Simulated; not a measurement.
# C6Lu6B2O, r2SCAN: a self-consistent calculation at fixed positions

Program: an electronic-structure code (development build), plane waves with its own PAW datasets. The cell is a crystal's, with a point defect. It was generated, and needn't be a real material.

## Input

Lengths are in Å, energies in eV and positions fractional. Keys for the starting density, mixing and convergence are left out.

```yaml
crystal:
  lattice:
    - [2.662877, 2.628625, 0.05487]
    - [2.490802, -2.457631, -0.018029]
    - [-0.115969, -0.228034, -16.708228]
  atoms:
    - { symbol: C, position: [0.597244, 0.397481, 0.750611] }
    - { symbol: C, position: [0.414962, 0.589471, 0.252602] }
    - { symbol: Lu, position: [0.590277, 0.415817, 0.607908] }
    - { symbol: Lu, position: [0.427323, 0.586638, 0.103003] }
    - { symbol: Lu, position: [0.42101, 0.585909, 0.395276] }
    - { symbol: Lu, position: [0.574589, 0.415358, 0.895356] }
    - { symbol: C, position: [0.09425, 0.917465, 0.586928] }
    - { symbol: C, position: [0.915544, 0.090126, 0.087688] }
    - { symbol: C, position: [0.899421, 0.080971, 0.412807] }
    - { symbol: C, position: [0.096277, 0.887437, 0.910876] }
    - { symbol: B, position: [0.986906, 0.986993, 0.500564] }
    - { symbol: B, position: [0.999936, 0.006788, 0.002103] }
    - { symbol: Lu, position: [0.075216, 0.914505, 0.748774] }
    - { symbol: Lu, position: [0.908851, 0.101393, 0.253584] }
    - { symbol: O, position: [0.082577, 0.42183, 0.509221] }
kpoints:
  mp_grid: { grid: [5, 5, 1], shift: [0.0, 0.5, 0.5] }
magnetization:
  spin_polarized: false
scf:
  occupations: { method: fermi_dirac, width: 0.1061 }
  lower_state_search: "off"
hamiltonian:
  pseudopotentials: { kind: paw }
  xc: r2scan
basis:
  ecutwfc: 500
```

## Result

- Free energy: -90858.0912 eV per cell, -6057.2061 eV per atom (its zero depends on the PAW datasets)
- Energy extrapolated to zero smearing: -90858.0153 eV per cell
- Valence electrons: 186
- k-points at the start of the run: 13
- Spin: not polarised

Electrons near each atom are the smooth valence density's integral over a sphere (radii in Å: C 1.06, Lu 1.40, B 1.15, O 0.95). The spheres may overlap, only waves up to 11 Å⁻¹ are summed, and the values aren't ionic charges.

| Atom | Electrons |
|---|---|
| C 1 | 3.66 |
| C 2 | 3.64 |
| Lu 3 | 22.93 |
| Lu 4 | 22.85 |
| Lu 5 | 22.94 |
| Lu 6 | 22.89 |
| C 7 | 3.87 |
| C 8 | 3.89 |
| C 9 | 3.88 |
| C 10 | 3.77 |
| B 11 | 3.89 |
| B 12 | 3.23 |
| Lu 13 | 22.86 |
| Lu 14 | 22.84 |
| O 15 | 5.75 |

Long-wave Fourier components of the smooth valence density, as its integral over the cell times exp(-iG·r), in electrons:

| h k l | d, Å | Re | Im |
|---|---|---|---|
| 0 0 1 | 16.702 | -6.29 | 0.94 |
| 0 0 2 | 8.351 | -13.5 | 0.08 |
| 0 0 3 | 5.567 | -1.52 | 0.02 |
| 0 0 4 | 4.176 | -22.6 | -2.08 |
| 1 0 0 | 3.740 | -21.6 | 0.85 |
| 1 0 -1 | 3.673 | -2.83 | -0.11 |
| 1 0 1 | 3.627 | -8.76 | 2.60 |
| 0 1 0 | 3.499 | -29.4 | -3.20 |
| 1 0 -2 | 3.451 | -33.1 | -3.47 |
| 0 1 1 | 3.431 | 6.12 | 2.63 |
| 0 1 -1 | 3.417 | 0.30 | 2.10 |
| 1 0 2 | 3.377 | -30.2 | -5.03 |
| 0 0 5 | 3.340 | -8.03 | -1.44 |
| 0 1 2 | 3.239 | -37.9 | 0.93 |

This state isn't known to be the ground state.
